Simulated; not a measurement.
# Ge2Hf2Cl2, r2SCAN: a self-consistent calculation at fixed positions

Program: an electronic-structure code (development build), plane waves with its own PAW datasets. The cell is a known structure type with other elements put in, then strained and with its atoms displaced. It was generated, and needn't be a real material.

## Input

Lengths are in Å, energies in eV and positions fractional. Keys for the starting density, mixing and convergence are left out.

```yaml
crystal:
  lattice:
    - [3.705329, -0.010037, 0.046402]
    - [-0.010037, 3.641978, 0.01793]
    - [0.10206, 0.039437, 8.167245]
  atoms:
    - { symbol: Ge, position: [0.934107, 0.072013, 0.003913] }
    - { symbol: Ge, position: [0.477058, 0.535585, 0.007743] }
    - { symbol: Hf, position: [0.930071, 0.502731, 0.267776] }
    - { symbol: Hf, position: [0.521518, 0.014697, 0.721764] }
    - { symbol: Cl, position: [0.951259, 0.501941, 0.586636] }
    - { symbol: Cl, position: [0.476784, 0.966243, 0.38415] }
kpoints:
  mp_grid: { grid: [5, 5, 3], shift: [0.5, 0.5, 0.5] }
magnetization:
  spin_polarized: false
scf:
  occupations: { method: gaussian, width: 0.0131 }
  lower_state_search: "off"
hamiltonian:
  pseudopotentials: { kind: paw }
  xc: r2scan
basis:
  ecutwfc: 500
```

## Result

- Free energy: -42242.2104 eV per cell, -7040.3684 eV per atom (its zero depends on the PAW datasets)
- Energy extrapolated to zero smearing: -42242.2102 eV per cell
- Valence electrons: 94
- k-points at the start of the run: 38
- Spin: not polarised

Electrons near each atom are the smooth valence density's integral over a sphere (radii in Å: Ge 1.40, Hf 1.40, Cl 1.28). The spheres may overlap, only waves up to 11 Å⁻¹ are summed, and the values aren't ionic charges.

| Atom | Electrons |
|---|---|
| Ge 1 | 13.29 |
| Ge 2 | 13.28 |
| Hf 3 | 24.00 |
| Hf 4 | 23.88 |
| Cl 5 | 6.39 |
| Cl 6 | 6.39 |

Long-wave Fourier components of the smooth valence density, as its integral over the cell times exp(-iG·r), in electrons:

| h k l | d, Å | Re | Im |
|---|---|---|---|
| 0 0 1 | 8.165 | 9.31 | -2.13 |
| 0 0 2 | 4.082 | -14.0 | -3.71 |
| 1 0 0 | 3.704 | -2.63 | 14.5 |
| 0 1 0 | 3.642 | -1.05 | -2.78 |
| 1 0 1 | 3.406 | 4.77 | -29.5 |
| 1 0 -1 | 3.342 | -4.10 | 30.7 |
| 0 1 1 | 3.338 | 1.10 | 29.6 |
| 0 1 -1 | 3.314 | -3.99 | -34.7 |
| 1 0 2 | 2.778 | 1.70 | -2.46 |
| 0 1 2 | 2.731 | -2.26 | -3.79 |
| 0 0 3 | 2.722 | 33.2 | -0.17 |
| 1 0 -2 | 2.710 | 0.55 | -9.81 |
| 0 1 -2 | 2.704 | 0.20 | 2.33 |
| 1 -1 0 | 2.604 | -21.0 | 3.11 |

This state isn't known to be the ground state.
